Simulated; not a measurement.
# AuCu, r2SCAN with spin-orbit coupling: a self-consistent calculation at fixed positions

Program: an electronic-structure code (development build), plane waves with its own PAW datasets. The cell matches entry 9004223 of the Crystallography Open Database, at 0.983 times its volume per atom.

## Input

Lengths are in Å, energies in eV and positions fractional. Keys for the starting density, mixing and convergence are left out.

```yaml
crystal:
  lattice:
    - [2.78443, 0.0, 0.0]
    - [0.0, 2.78443, 0.0]
    - [0.0, 0.0, 3.649592]
  atoms:
    - { symbol: Au, position: [0.0, 0.0, 0.0] }
    - { symbol: Cu, position: [0.5, 0.5, 0.5] }
kpoints:
  mp_grid: { grid: [6, 6, 5], shift: [0.5, 0.5, 0.5] }
magnetization:
  noncollinear: true
  spin_orbit: true
scf:
  occupations: { method: fermi_dirac }
hamiltonian:
  pseudopotentials: { kind: paw_fr }
  xc: r2scan
basis:
  ecutwfc: 500
```

## Result

- Free energy: -19768.2777 eV per cell, -9884.1389 eV per atom (its zero depends on the PAW datasets)
- Energy extrapolated to zero smearing: -19768.2675 eV per cell
- Valence electrons: 38
- k-points at the start of the run: 18
- Spin: spinor wavefunctions, with every site's spin moment under 0.01 μB

Electrons near each atom are the smooth valence density's integral over a sphere (radii in Å: Au 1.40, Cu 1.40). The spheres may overlap, only waves up to 11 Å⁻¹ are summed, and the values aren't ionic charges.

| Atom | Electrons |
|---|---|
| Au 1 | 18.09 |
| Cu 2 | 18.65 |

Long-wave Fourier components of the smooth valence density, as its integral over the cell times exp(-iG·r), in electrons:

| h k l | d, Å | Re | Im |
|---|---|---|---|
| 0 0 1 | 3.650 | -2.19 | 0.00 |
| 0 1 0 | 2.784 | -3.16 | 0.00 |
| 1 0 0 | 2.784 | -3.16 | 0.00 |
| 0 1 1 | 2.214 | 20.5 | 0.00 |
| 0 1 -1 | 2.214 | 20.5 | 0.00 |
| 1 0 1 | 2.214 | 20.5 | 0.00 |
| 1 0 -1 | 2.214 | 20.5 | 0.00 |
| 1 1 0 | 1.969 | 18.1 | 0.00 |
| 1 -1 0 | 1.969 | 18.1 | 0.00 |
| 0 0 2 | 1.825 | 16.5 | 0.00 |
| 1 1 1 | 1.733 | -4.74 | 0.00 |
| 1 1 -1 | 1.733 | -4.74 | 0.00 |
| 1 -1 1 | 1.733 | -4.74 | 0.00 |
| 1 -1 -1 | 1.733 | -4.74 | 0.00 |

This state isn't known to be the ground state.
